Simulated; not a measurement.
# Sr4Ge4Cd2, r2SCAN: a self-consistent calculation at fixed positions

Program: an electronic-structure code (development build), plane waves with its own PAW datasets. The cell is a known structure type with other elements put in, then strained and with its atoms displaced. It was generated, and needn't be a real material.

## Input

Lengths are in Å, energies in eV and positions fractional. Keys for the starting density, mixing and convergence are left out.

```yaml
crystal:
  lattice:
    - [7.723089, 0.010083, -0.011576]
    - [0.010083, 7.765424, -0.025227]
    - [-0.006818, -0.014858, 4.518649]
  atoms:
    - { symbol: Sr, position: [0.177612, 0.697904, 0.490796] }
    - { symbol: Sr, position: [0.328121, 0.142591, 0.46658] }
    - { symbol: Sr, position: [0.813287, 0.294884, 0.484329] }
    - { symbol: Sr, position: [0.693812, 0.833924, 0.543036] }
    - { symbol: Ge, position: [0.411144, 0.869285, 0.032722] }
    - { symbol: Ge, position: [0.093138, 0.40556, 0.012603] }
    - { symbol: Ge, position: [0.612256, 0.1029, 0.993341] }
    - { symbol: Ge, position: [0.864188, 0.606503, 0.972953] }
    - { symbol: Cd, position: [0.012789, 0.016469, 0.020156] }
    - { symbol: Cd, position: [0.521365, 0.493958, 0.97304] }
kpoints:
  mp_grid: { grid: [3, 3, 4], shift: [0.0, 0.5, 0.5] }
magnetization:
  spin_polarized: false
scf:
  occupations: { method: cold, width: 0.1645 }
  lower_state_search: "off"
hamiltonian:
  pseudopotentials: { kind: paw }
  xc: r2scan
basis:
  ecutwfc: 500
```

## Result

- Free energy: -47972.7033 eV per cell, -4797.2703 eV per atom (its zero depends on the PAW datasets)
- Energy extrapolated to zero smearing: -47972.7043 eV per cell
- Valence electrons: 136
- k-points at the start of the run: 18
- Spin: not polarised

Electrons near each atom are the smooth valence density's integral over a sphere (radii in Å: Sr 1.40, Ge 1.40, Cd 1.40). The spheres may overlap, only waves up to 11 Å⁻¹ are summed, and the values aren't ionic charges.

| Atom | Electrons |
|---|---|
| Sr 1 | 8.05 |
| Sr 2 | 8.07 |
| Sr 3 | 8.08 |
| Sr 4 | 8.11 |
| Ge 5 | 13.05 |
| Ge 6 | 12.93 |
| Ge 7 | 13.07 |
| Ge 8 | 13.01 |
| Cd 9 | 18.71 |
| Cd 10 | 18.66 |

Long-wave Fourier components of the smooth valence density, as its integral over the cell times exp(-iG·r), in electrons:

| h k l | d, Å | Re | Im |
|---|---|---|---|
| 0 1 0 | 7.765 | 2.79 | 0.47 |
| 1 0 0 | 7.723 | -1.36 | 5.91 |
| 1 1 0 | 5.483 | 1.45 | -6.84 |
| 1 -1 0 | 5.469 | -2.13 | -0.74 |
| 0 0 1 | 4.519 | 52.6 | -0.81 |
| 0 1 -1 | 3.917 | -2.07 | 5.59 |
| 1 0 -1 | 3.905 | 5.07 | 6.83 |
| 1 0 1 | 3.895 | -7.61 | 1.09 |
| 0 1 1 | 3.894 | -6.95 | -6.91 |
| 0 2 0 | 3.883 | 25.6 | -3.21 |
| 2 0 0 | 3.861 | 24.0 | -6.20 |
| 1 1 -1 | 3.499 | 9.29 | -5.28 |
| 1 -1 1 | 3.488 | 10.7 | 5.15 |
| 1 -1 -1 | 3.479 | 7.92 | -2.44 |

This state isn't known to be the ground state.
